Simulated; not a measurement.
# Zn4Ca2Sb4, LDA: a self-consistent calculation at fixed positions

Program: an electronic-structure code (development build), plane waves with its own PAW datasets. The cell is a known structure type with other elements put in, at an estimated volume, with no exact symmetry. It was generated, and needn't be a real material.

## Input

Lengths are in Å, energies in eV and positions fractional. Keys for the starting density, mixing and convergence are left out.

```yaml
crystal:
  lattice:
    - [6.5952823, 3.7861579, 0.16934614]
    - [-2.1150625, 3.64176576, 0.02388443]
    - [0.12224002, 0.11692715, 7.41721495]
  atoms:
    - { symbol: Zn, position: [0.157759, 0.543108, 0.629154] }
    - { symbol: Zn, position: [0.651819, 0.997395, 0.636743] }
    - { symbol: Zn, position: [0.326043, 0.02513, 0.356506] }
    - { symbol: Zn, position: [0.829594, 0.489149, 0.372805] }
    - { symbol: Ca, position: [0.980999, 0.983686, 0.005461] }
    - { symbol: Ca, position: [0.506045, 0.493427, 0.023303] }
    - { symbol: Sb, position: [0.187001, 0.566237, 0.242348] }
    - { symbol: Sb, position: [0.665946, 0.937806, 0.255947] }
    - { symbol: Sb, position: [0.341378, 0.971073, 0.771984] }
    - { symbol: Sb, position: [0.830611, 0.47187, 0.75202] }
kpoints:
  mp_grid: { grid: [3, 4, 3], shift: [0.5, 0.5, 0.5] }
magnetization:
  spin_polarized: false
scf:
  occupations: { method: fermi_dirac }
  lower_state_search: "off"
hamiltonian:
  pseudopotentials: { kind: paw }
  xc: lda
basis:
  ecutwfc: 420
```

## Result

- Free energy: -41876.9886 eV per cell, -4187.6989 eV per atom (its zero depends on the PAW datasets)
- Energy extrapolated to zero smearing: -41876.9853 eV per cell
- Valence electrons: 128
- k-points at the start of the run: 18
- Spin: not polarised

Electrons near each atom are the smooth valence density's integral over a sphere (radii in Å: Zn 1.40, Ca 1.40, Sb 1.40). The spheres may overlap, only waves up to 11 Å⁻¹ are summed, and the values aren't ionic charges.

| Atom | Electrons |
|---|---|
| Zn 1 | 11.23 |
| Zn 2 | 11.32 |
| Zn 3 | 11.37 |
| Zn 4 | 11.28 |
| Ca 5 | 8.52 |
| Ca 6 | 8.59 |
| Sb 7 | 13.36 |
| Sb 8 | 13.38 |
| Sb 9 | 13.33 |
| Sb 10 | 13.34 |

Long-wave Fourier components of the smooth valence density, as its integral over the cell times exp(-iG·r), in electrons:

| h k l | d, Å | Re | Im |
|---|---|---|---|
| 1 0 0 | 7.599 | -2.61 | 0.69 |
| 0 0 1 | 7.411 | -10.0 | -1.84 |
| 1 0 1 | 5.428 | -2.88 | 0.25 |
| 1 0 -1 | 5.192 | 1.08 | -2.62 |
| 0 1 0 | 4.211 | 0.31 | 9.91 |
| 2 0 0 | 3.800 | -27.0 | 1.09 |
| 0 0 2 | 3.706 | -32.8 | 0.38 |
| 1 -1 0 | 3.692 | -29.8 | -1.39 |
| 0 1 1 | 3.679 | 5.94 | 0.75 |
| 1 1 0 | 3.675 | -20.2 | -0.84 |
| 0 1 -1 | 3.644 | -3.21 | -0.27 |
| 2 0 1 | 3.444 | 12.9 | 7.92 |
| 1 0 2 | 3.391 | 3.34 | 1.63 |
| 1 1 1 | 3.334 | 33.4 | 0.27 |

This state isn't known to be the ground state.
